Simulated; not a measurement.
# GaNi2Hf, a composed functional: a self-consistent calculation at fixed positions

Program: an electronic-structure code (development build), plane waves with its own PAW datasets. The cell matches entry 1523077 of the Crystallography Open Database, at 1.013 times its volume per atom.

## Input

Lengths are in Å, energies in eV and positions fractional. Keys for the starting density, mixing and convergence are left out.

```yaml
crystal:
  lattice:
    - [0.0, 3.03522, 3.03522]
    - [3.03522, 0.0, 3.03522]
    - [3.03522, 3.03522, 0.0]
  atoms:
    - { symbol: Ga, position: [0.0, 0.0, 0.0] }
    - { symbol: Ni, position: [0.25, 0.25, 0.25] }
    - { symbol: Ni, position: [0.75, 0.75, 0.75] }
    - { symbol: Hf, position: [0.5, 0.5, 0.5] }
kpoints:
  mp_grid: { grid: [5, 5, 5], shift: [0.0, 0.0, 0.0] }
magnetization:
  spin_polarized: false
scf:
  occupations: { method: fermi_dirac, width: 0.0263 }
  lower_state_search: "off"
hamiltonian:
  pseudopotentials: { kind: paw }
  xc: { exchange: slater, correlation: pbe }
basis:
  ecutwfc: 420
```

## Result

- Free energy: -30554.3472 eV per cell, -7638.5868 eV per atom (its zero depends on the PAW datasets)
- Energy extrapolated to zero smearing: -30554.3414 eV per cell
- Valence electrons: 75
- k-points at the start of the run: 10
- Spin: not polarised

Electrons near each atom are the smooth valence density's integral over a sphere (radii in Å: Ga 1.40, Ni 1.38, Hf 1.40). The spheres may overlap, only waves up to 11 Å⁻¹ are summed, and the values aren't ionic charges.

| Atom | Electrons |
|---|---|
| Ga 1 | 12.33 |
| Ni 2 | 17.87 |
| Ni 3 | 17.87 |
| Hf 4 | 24.24 |

Long-wave Fourier components of the smooth valence density, as its integral over the cell times exp(-iG·r), in electrons:

| h k l | d, Å | Re | Im |
|---|---|---|---|
| 0 0 1 | 3.505 | -9.24 | 0.00 |
| 0 1 0 | 3.505 | -9.24 | 0.00 |
| 1 0 0 | 3.505 | -9.24 | 0.00 |
| 1 1 1 | 3.505 | -9.24 | 0.00 |
| 0 1 1 | 3.035 | -0.74 | 0.00 |
| 1 0 1 | 3.035 | -0.74 | 0.00 |
| 1 1 0 | 3.035 | -0.74 | 0.00 |
| 0 1 -1 | 2.146 | 42.4 | 0.00 |
| 1 0 -1 | 2.146 | 42.4 | 0.00 |
| 1 1 2 | 2.146 | 42.4 | 0.00 |
| 1 2 1 | 2.146 | 42.4 | 0.00 |
| 1 -1 0 | 2.146 | 42.4 | 0.00 |
| 2 1 1 | 2.146 | 42.4 | 0.00 |
| 0 1 2 | 1.830 | -4.40 | 0.00 |

This state isn't known to be the ground state.
